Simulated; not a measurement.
# Ag2F2O2, PBE: a self-consistent calculation at fixed positions

Program: an electronic-structure code (development build), plane waves with its own PAW datasets. The cell is a known structure type with other elements put in, then strained and with its atoms displaced. It was generated, and needn't be a real material.

## Input

Lengths are in Å, energies in eV and positions fractional. Keys for the starting density, mixing and convergence are left out.

```yaml
crystal:
  lattice:
    - [3.395402, -0.010862, 0.017488]
    - [-0.010862, 3.38812, -0.02092]
    - [0.029025, -0.034721, 5.843265]
  atoms:
    - { symbol: Ag, position: [0.005944, 0.484503, 0.201324] }
    - { symbol: Ag, position: [0.522506, 0.997437, 0.789] }
    - { symbol: F, position: [0.974049, 0.498202, 0.657548] }
    - { symbol: F, position: [0.504858, 0.02072, 0.336996] }
    - { symbol: O, position: [0.035251, 0.038282, 0.994486] }
    - { symbol: O, position: [0.476697, 0.498348, 0.998386] }
kpoints:
  mp_grid: { grid: [5, 5, 3], shift: [0.0, 0.0, 0.0] }
magnetization:
  spin_polarized: false
scf:
  occupations: { method: fermi_dirac }
  lower_state_search: "off"
hamiltonian:
  pseudopotentials: { kind: paw }
  xc: pbe
basis:
  ecutwfc: 420
```

## Result

- Free energy: -17921.8981 eV per cell, -2986.9830 eV per atom (its zero depends on the PAW datasets)
- Energy extrapolated to zero smearing: -17921.7847 eV per cell
- Valence electrons: 64
- k-points at the start of the run: 38
- Spin: not polarised

Electrons near each atom are the smooth valence density's integral over a sphere (radii in Å: Ag 1.40, F 0.96, O 0.95). The spheres may overlap, only waves up to 11 Å⁻¹ are summed, and the values aren't ionic charges.

| Atom | Electrons |
|---|---|
| Ag 1 | 18.25 |
| Ag 2 | 18.14 |
| F 3 | 6.63 |
| F 4 | 6.63 |
| O 5 | 5.57 |
| O 6 | 5.56 |

Long-wave Fourier components of the smooth valence density, as its integral over the cell times exp(-iG·r), in electrons:

| h k l | d, Å | Re | Im |
|---|---|---|---|
| 0 0 1 | 5.843 | 13.0 | 0.41 |
| 1 0 0 | 3.395 | -0.04 | 0.81 |
| 0 1 0 | 3.388 | -0.11 | -3.08 |
| 1 0 1 | 2.949 | -2.10 | -16.2 |
| 0 1 -1 | 2.946 | 1.20 | -15.6 |
| 1 0 -1 | 2.923 | 3.23 | 12.5 |
| 0 0 2 | 2.921 | -16.9 | -1.04 |
| 0 1 1 | 2.916 | -2.48 | 13.6 |
| 1 -1 0 | 2.406 | -22.7 | 2.43 |
| 1 1 0 | 2.391 | -23.0 | -0.46 |
| 1 -1 1 | 2.237 | 6.17 | 1.97 |
| 0 1 -2 | 2.226 | -1.00 | -18.0 |
| 1 0 2 | 2.226 | 0.57 | -20.2 |
| 1 1 -1 | 2.214 | 6.20 | -0.90 |

This state isn't known to be the ground state.
